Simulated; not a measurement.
# Pb3Ti3O9, a composed functional: a self-consistent calculation at fixed positions

Program: an electronic-structure code (development build), plane waves with its own PAW datasets. The cell is a slab in vacuum. It was generated, and needn't be a real material.

## Input

Lengths are in Å, energies in eV and positions fractional. Keys for the starting density, mixing and convergence are left out.

```yaml
crystal:
  lattice:
    - [4.20821, 0.0, 0.0]
    - [0.055812, -5.538385, 0.0]
    - [0.0, 0.0, 23.89090245]
  atoms:
    - { symbol: Pb, position: [0.999666, 0.124808, 0.35765309] }
    - { symbol: Pb, position: [0.01039, 0.633248, 0.47208431] }
    - { symbol: Pb, position: [0.013729, 0.115203, 0.58655328] }
    - { symbol: Ti, position: [0.462723, 0.629712, 0.3559098], spin: 1.0 }
    - { symbol: Ti, position: [0.473836, 0.125118, 0.47155075], spin: 1.0 }
    - { symbol: Ti, position: [0.475845, 0.630436, 0.58781251], spin: 1.0 }
    - { symbol: O, position: [0.897405, 0.626636, 0.35578397] }
    - { symbol: O, position: [0.891557, 0.117655, 0.47315226] }
    - { symbol: O, position: [0.91163, 0.619948, 0.58853482] }
    - { symbol: O, position: [0.394473, 0.87287, 0.41422357] }
    - { symbol: O, position: [0.398951, 0.376908, 0.53001049] }
    - { symbol: O, position: [0.40558, 0.872044, 0.64370849] }
    - { symbol: O, position: [0.380311, 0.379867, 0.41397273] }
    - { symbol: O, position: [0.396795, 0.876209, 0.53033264] }
    - { symbol: O, position: [0.407368, 0.370951, 0.64421604] }
kpoints:
  mp_grid: { grid: [4, 3, 1], shift: [0.0, 0.5, 0.0] }
magnetization:
  spin_polarized: true
scf:
  occupations: { method: fermi_dirac }
hamiltonian:
  pseudopotentials: { kind: paw }
  xc: { exchange: slater, correlation: vwn5 }
efield:
  axis: 3
  dipole_correction: true
basis:
  ecutwfc: 420
```

## Result

- Free energy: -47162.1455 eV per cell, -3144.1430 eV per atom (its zero depends on the PAW datasets)
- Energy extrapolated to zero smearing: -47162.0213 eV per cell
- Valence electrons: 132
- k-points at the start of the run: 7
- Spin: collinear
- Total spin moment of the cell: about -0.9 μB

Electrons near each atom are the smooth valence density's integral over a sphere (radii in Å: Pb 1.40, Ti 1.40, O 0.95). The spheres may overlap, only waves up to 11 Å⁻¹ are summed, and the values aren't ionic charges. The spin moments are the program's own, from other spheres that don't overlap.

| Atom | Electrons | Spin moment, μB |
|---|---|---|
| Pb 1 | 11.84 | 0.03 |
| Pb 2 | 11.84 | 0.00 |
| Pb 3 | 11.78 | -0.02 |
| Ti 4 | 11.41 | 0.23 |
| Ti 5 | 12.01 | 0.02 |
| Ti 6 | 11.99 | 0.07 |
| O 7 | 5.59 | -0.02 |
| O 8 | 5.65 | 0.00 |
| O 9 | 5.57 | -0.14 |
| O 10 | 5.65 | 0.00 |
| O 11 | 5.64 | -0.03 |
| O 12 | 5.41 | -0.52 |
| O 13 | 5.63 | 0.00 |
| O 14 | 5.67 | -0.02 |
| O 15 | 5.34 | -0.73 |

Long-wave Fourier components of the smooth valence density, as its integral over the cell times exp(-iG·r), in electrons:

| h k l | d, Å | Re | Im |
|---|---|---|---|
| 0 0 1 | 23.891 | -107 | -8.19 |
| 0 0 2 | 11.945 | 49.5 | 7.66 |
| 0 0 3 | 7.964 | 4.76 | 1.33 |
| 0 0 4 | 5.973 | -27.6 | -9.84 |
| 0 1 0 | 5.538 | -1.76 | 4.68 |
| 0 1 1 | 5.395 | 0.57 | -2.50 |
| 0 1 -1 | 5.395 | 0.03 | -3.10 |
| 0 1 2 | 5.025 | 4.03 | -0.92 |
| 0 1 -2 | 5.025 | 2.17 | -2.33 |
| 0 0 5 | 4.778 | 17.8 | 8.84 |
| 0 1 3 | 4.547 | -9.78 | 2.67 |
| 0 1 -3 | 4.547 | -2.59 | 8.90 |
| 1 0 0 | 4.208 | -9.26 | -15.8 |
| 1 0 1 | 4.144 | 10.5 | 6.48 |

This state isn't known to be the ground state.
